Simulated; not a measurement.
# Ni2Cr2O8, PBE +U: a self-consistent calculation at fixed positions

Program: an electronic-structure code (development build), plane waves with its own PAW datasets. The cell matches entry 1008082 of the Crystallography Open Database, at 1.039 times its volume per atom.

## Input

Lengths are in Å, energies in eV and positions fractional. Keys for the starting density, mixing and convergence are left out.

```yaml
crystal:
  lattice:
    - [2.77619706, 4.17138547, 0.0]
    - [2.77619706, -4.17138547, 0.0]
    - [0.0, 0.0, -6.22593335]
  atoms:
    - { symbol: Ni, position: [0.0, 0.0, 0.0] }
    - { symbol: Ni, position: [0.0, 0.0, 0.5] }
    - { symbol: Cr, position: [0.355, 0.645, 0.75] }
    - { symbol: Cr, position: [0.645, 0.355, 0.25] }
    - { symbol: O, position: [0.24, 0.76, 0.97] }
    - { symbol: O, position: [0.76, 0.24, 0.47] }
    - { symbol: O, position: [0.76, 0.24, 0.03] }
    - { symbol: O, position: [0.24, 0.76, 0.53] }
    - { symbol: O, position: [0.24, 0.28, 0.75] }
    - { symbol: O, position: [0.76, 0.72, 0.25] }
    - { symbol: O, position: [0.28, 0.24, 0.25] }
    - { symbol: O, position: [0.72, 0.76, 0.75] }
kpoints:
  mp_grid: { grid: [4, 4, 3], shift: [0.5, 0.5, 0.5] }
magnetization:
  spin_polarized: true
scf:
  occupations: { method: fermi_dirac }
hamiltonian:
  pseudopotentials: { kind: paw }
  xc: pbe
  hubbard:
    projectors: all-electron-ortho-atomic
    sites:
      - { species: Cr, l: d, u_eff: 3.84 }
      - { species: Ni, l: d, u_eff: 4.42 }
basis:
  ecutwfc: 420
```

## Result

- Free energy: -22960.2541 eV per cell, -1913.3545 eV per atom (its zero depends on the PAW datasets)
- Energy extrapolated to zero smearing: -22960.2540 eV per cell
- Valence electrons: 112
- k-points at the start of the run: 24 (the crystal's symmetry wasn't imposed)
- Spin: collinear
- Total spin moment of the cell: about 0.0 μB

Electrons near each atom are the smooth valence density's integral over a sphere (radii in Å: Ni 1.38, Cr 1.40, O 0.95). The spheres may overlap, only waves up to 11 Å⁻¹ are summed, and the values aren't ionic charges. The spin moments are the program's own, from other spheres that don't overlap.

| Atom | Electrons | Spin moment, μB |
|---|---|---|
| Ni 1 | 17.43 | -1.64 |
| Ni 2 | 17.43 | 1.64 |
| Cr 3 | 16.22 | 0.00 |
| Cr 4 | 16.22 | 0.00 |
| O 5 | 5.65 | -0.02 |
| O 6 | 5.65 | 0.02 |
| O 7 | 5.65 | -0.02 |
| O 8 | 5.65 | 0.02 |
| O 9 | 5.70 | 0.00 |
| O 10 | 5.70 | 0.00 |
| O 11 | 5.70 | 0.00 |
| O 12 | 5.70 | 0.00 |

Long-wave Fourier components of the smooth valence density, as its integral over the cell times exp(-iG·r), in electrons:

| h k l | d, Å | Re | Im |
|---|---|---|---|
| 0 1 0 | 4.622 | 17.2 | 0.00 |
| 1 0 0 | 4.622 | 17.2 | 0.00 |
| 1 -1 0 | 4.171 | 24.3 | 0.00 |
| 0 1 1 | 3.711 | -20.1 | 0.00 |
| 0 1 -1 | 3.711 | 20.1 | 0.00 |
| 1 0 1 | 3.711 | 20.1 | 0.00 |
| 1 0 -1 | 3.711 | -20.1 | 0.00 |
| 1 -1 1 | 3.466 | -23.5 | 0.00 |
| 1 -1 -1 | 3.466 | 23.5 | 0.00 |
| 0 0 2 | 3.113 | 7.12 | 0.00 |
| 1 1 0 | 2.776 | 43.1 | 0.00 |
| 0 1 2 | 2.582 | 36.9 | 0.00 |
| 0 1 -2 | 2.582 | 36.9 | 0.00 |
| 1 0 2 | 2.582 | 36.9 | 0.00 |

This state isn't known to be the ground state.
